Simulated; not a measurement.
# Na3F3O3Mo, a composed functional: a self-consistent calculation at fixed positions

Program: an electronic-structure code (development build), plane waves with its own PAW datasets. The cell is a slab in vacuum. It was generated, and needn't be a real material.

## Input

Lengths are in Å, energies in eV and positions fractional. Keys for the starting density, mixing and convergence are left out.

```yaml
crystal:
  lattice:
    - [5.939544, 0.0, 0.0]
    - [2.621182, -5.094327, 0.0]
    - [0.0, 0.0, 11.666288]
  atoms:
    - { symbol: Na, position: [0.538019, 0.421338, 0.238317] }
    - { symbol: F, position: [0.744724, 0.216069, 0.09197] }
    - { symbol: F, position: [0.935903, 0.08921, 0.295886] }
    - { symbol: F, position: [0.858267, 0.546373, 0.214808] }
    - { symbol: O, position: [0.378277, 0.134155, 0.260747] }
    - { symbol: O, position: [0.155931, 0.325203, 0.044943] }
    - { symbol: O, position: [0.261436, 0.781947, 0.123272] }
    - { symbol: Mo, position: [0.123502, 0.138634, 0.163529] }
    - { symbol: Na, position: [0.836296, 0.793031, 0.046168] }
    - { symbol: Na, position: [0.766341, 0.809022, 0.364734] }
kpoints:
  mp_grid: { grid: [4, 4, 1], shift: [0.5, 0.0, 0.0] }
magnetization:
  spin_polarized: false
scf:
  occupations: { method: fermi_dirac, width: 0.0468 }
  lower_state_search: "off"
hamiltonian:
  pseudopotentials: { kind: paw }
  xc:
    exchange: { pbe: { weight: 1.0, kappa: 0.626, mu: 0.1488 } }
    correlation: pbe
basis:
  ecutwfc: 420
```

## Result

- Free energy: -13427.9929 eV per cell, -1342.7993 eV per atom (its zero depends on the PAW datasets)
- Energy extrapolated to zero smearing: -13427.9929 eV per cell
- Valence electrons: 80
- k-points at the start of the run: 8
- Spin: not polarised

Electrons near each atom are the smooth valence density's integral over a sphere (radii in Å: Na 1.40, F 0.96, O 0.95, Mo 1.40). The spheres may overlap, only waves up to 11 Å⁻¹ are summed, and the values aren't ionic charges.

| Atom | Electrons |
|---|---|
| Na 1 | 8.47 |
| F 2 | 6.68 |
| F 3 | 6.72 |
| F 4 | 6.70 |
| O 5 | 5.61 |
| O 6 | 5.60 |
| O 7 | 5.57 |
| Mo 8 | 13.36 |
| Na 9 | 8.21 |
| Na 10 | 8.22 |

Long-wave Fourier components of the smooth valence density, as its integral over the cell times exp(-iG·r), in electrons:

| h k l | d, Å | Re | Im |
|---|---|---|---|
| 0 0 1 | 11.666 | 25.3 | -58.1 |
| 0 0 2 | 5.833 | -17.4 | -21.1 |
| 1 0 0 | 5.281 | 13.6 | 8.69 |
| 0 1 0 | 5.094 | 7.89 | -9.13 |
| 1 1 0 | 4.977 | -3.71 | -4.35 |
| 1 0 1 | 4.811 | 13.6 | -11.4 |
| 1 0 -1 | 4.811 | 3.24 | 2.25 |
| 0 1 1 | 4.669 | -10.2 | -11.7 |
| 0 1 -1 | 4.669 | 8.81 | -1.08 |
| 1 1 1 | 4.578 | -6.09 | -4.02 |
| 1 1 -1 | 4.578 | 7.82 | -1.86 |
| 1 0 2 | 3.915 | -4.90 | -4.68 |
| 1 0 -2 | 3.915 | 14.5 | 7.53 |
| 0 0 3 | 3.889 | 0.90 | -2.76 |

This state isn't known to be the ground state.
